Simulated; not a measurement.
# Sr2InHO6, a composed functional: a self-consistent calculation at fixed positions

Program: an electronic-structure code (development build), plane waves with its own PAW datasets. The cell is a known structure type with other elements put in, at an estimated volume. It was generated, and needn't be a real material.

## Input

Lengths are in Å, energies in eV and positions fractional. Keys for the starting density, mixing and convergence are left out.

```yaml
crystal:
  lattice:
    - [-2.848612, 2.842107, 4.013482]
    - [2.835996, -2.842107, 4.013482]
    - [2.848612, 2.842107, -4.013482]
  atoms:
    - { symbol: Sr, position: [0.249, 0.751, 0.502] }
    - { symbol: Sr, position: [0.751, 0.249, 0.498] }
    - { symbol: In, position: [0.0, 0.0, 0.0] }
    - { symbol: H, position: [0.5, 0.5, 0.0] }
    - { symbol: O, position: [0.251, 0.288, 0.037] }
    - { symbol: O, position: [0.749, 0.712, 0.963] }
    - { symbol: O, position: [0.2023, 0.2323, 0.502] }
    - { symbol: O, position: [0.2697, 0.7677, 0.97] }
    - { symbol: O, position: [0.7977, 0.7677, 0.498] }
    - { symbol: O, position: [0.7303, 0.2323, 0.03] }
kpoints:
  mp_grid: { grid: [2, 2, 3], shift: [0, 0, 0] }
magnetization:
  spin_polarized: false
scf:
  occupations: { method: gaussian, width: 0.0316 }
hamiltonian:
  pseudopotentials: { kind: paw }
  xc: { exchange: pbesol, correlation: pbesol, exx: { coeff: 0.351 } }
basis:
  ecutwfc: 420
```

## Result

The hybrid ran on the mesh above. Its free energy and density were then corrected to a 4×4×5 mesh, by adding the change that a PBEsol run showed between the two meshes.

- Free energy: -15977.1888 eV per cell, -1597.7189 eV per atom (its zero depends on the PAW datasets)
- Valence electrons: 70
- k-points at the start of the run: 8
- Spin: not polarised

Electrons near each atom are the smooth valence density's integral over a sphere (radii in Å: Sr 1.40, In 1.40, H 0.66, O 0.95). The spheres may overlap, only waves up to 11 Å⁻¹ are summed, and the values aren't ionic charges.

| Atom | Electrons |
|---|---|
| Sr 1 | 7.98 |
| Sr 2 | 7.98 |
| In 3 | 12.25 |
| H 4 | 0.27 |
| O 5 | 5.52 |
| O 6 | 5.52 |
| O 7 | 5.49 |
| O 8 | 5.50 |
| O 9 | 5.49 |
| O 10 | 5.50 |

Long-wave Fourier components of the smooth valence density, as its integral over the cell times exp(-iG·r), in electrons:

| h k l | d, Å | Re | Im |
|---|---|---|---|
| 1 0 -1 | 4.643 | 4.70 | 0.00 |
| 0 1 -1 | 4.639 | 11.1 | 0.00 |
| 1 0 0 | 4.639 | 11.1 | 0.00 |
| 0 1 0 | 4.636 | 9.12 | 0.00 |
| 0 0 1 | 4.019 | 7.20 | 0.00 |
| 1 -1 0 | 4.019 | 7.16 | 0.00 |
| 1 1 -1 | 4.013 | 5.68 | 0.00 |
| 1 -1 -1 | 2.842 | 6.89 | 0.00 |
| 1 -1 1 | 2.842 | 7.67 | 0.00 |
| 1 1 -2 | 2.842 | 6.86 | 0.00 |
| 2 0 -1 | 2.842 | 6.84 | 0.00 |
| 0 2 -1 | 2.838 | 8.13 | 0.00 |
| 1 1 0 | 2.838 | 8.15 | 0.00 |
| 1 0 -2 | 2.425 | 8.23 | 0.00 |

This state isn't known to be the ground state.
